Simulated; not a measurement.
# Cu2Sc2O4, r2SCAN: a self-consistent calculation at fixed positions

Program: an electronic-structure code (development build), plane waves with its own PAW datasets. The cell matches entry 4000168 of the Crystallography Open Database, at 1.015 times its volume per atom.

## Input

Lengths are in Å, energies in eV and positions fractional. Keys for the starting density, mixing and convergence are left out.

```yaml
crystal:
  lattice:
    - [3.26295611, 0.0, 0.0]
    - [-1.63147805, 2.8258052, 0.0]
    - [0.0, 0.0, 11.49148991]
  atoms:
    - { symbol: Cu, position: [0.3333, 0.6667, 0.25] }
    - { symbol: Cu, position: [0.6666, 0.3333, 0.75] }
    - { symbol: Sc, position: [0.0, 0.0, 0.0] }
    - { symbol: Sc, position: [0.0, 0.0, 0.5] }
    - { symbol: O, position: [0.3333, 0.6667, 0.09] }
    - { symbol: O, position: [0.6666, 0.3333, 0.59] }
    - { symbol: O, position: [0.3333, 0.6667, 0.41] }
    - { symbol: O, position: [0.6667, 0.3334, 0.91] }
kpoints:
  mp_grid: { grid: [6, 6, 2], shift: [0.0, 0.0, 0.0] }
magnetization:
  spin_polarized: false
scf:
  occupations: { method: fermi_dirac }
hamiltonian:
  pseudopotentials: { kind: paw }
  xc: r2scan
basis:
  ecutwfc: 500
```

## Result

- Free energy: -19828.2807 eV per cell, -2478.5351 eV per atom (its zero depends on the PAW datasets)
- Energy extrapolated to zero smearing: -19828.2807 eV per cell
- Valence electrons: 84
- k-points at the start of the run: 40
- Spin: not polarised

Electrons near each atom are the smooth valence density's integral over a sphere (radii in Å: Cu 1.40, Sc 1.40, O 0.95). The spheres may overlap, only waves up to 11 Å⁻¹ are summed, and the values aren't ionic charges.

| Atom | Electrons |
|---|---|
| Cu 1 | 18.92 |
| Cu 2 | 18.92 |
| Sc 3 | 9.78 |
| Sc 4 | 9.78 |
| O 5 | 5.79 |
| O 6 | 5.79 |
| O 7 | 5.79 |
| O 8 | 5.79 |

Long-wave Fourier components of the smooth valence density, as its integral over the cell times exp(-iG·r), in electrons:

| h k l | d, Å | Re | Im |
|---|---|---|---|
| 0 0 2 | 5.746 | -7.28 | 0.00 |
| 0 0 4 | 2.873 | 29.6 | 0.00 |
| 0 1 0 | 2.826 | -11.0 | 0.00 |
| 1 0 0 | 2.826 | -11.0 | -0.01 |
| 1 -1 0 | 2.826 | -11.0 | -0.01 |
| 0 1 1 | 2.744 | 32.0 | 0.00 |
| 0 1 -1 | 2.744 | -32.0 | 0.00 |
| 1 0 1 | 2.744 | -32.0 | -0.01 |
| 1 0 -1 | 2.744 | 32.0 | 0.01 |
| 1 -1 1 | 2.744 | 32.0 | 0.01 |
| 1 -1 -1 | 2.744 | -32.0 | -0.01 |
| 0 1 2 | 2.536 | 20.7 | 0.00 |
| 0 1 -2 | 2.536 | 20.7 | 0.00 |
| 1 0 2 | 2.536 | 20.7 | 0.01 |

This state isn't known to be the ground state.
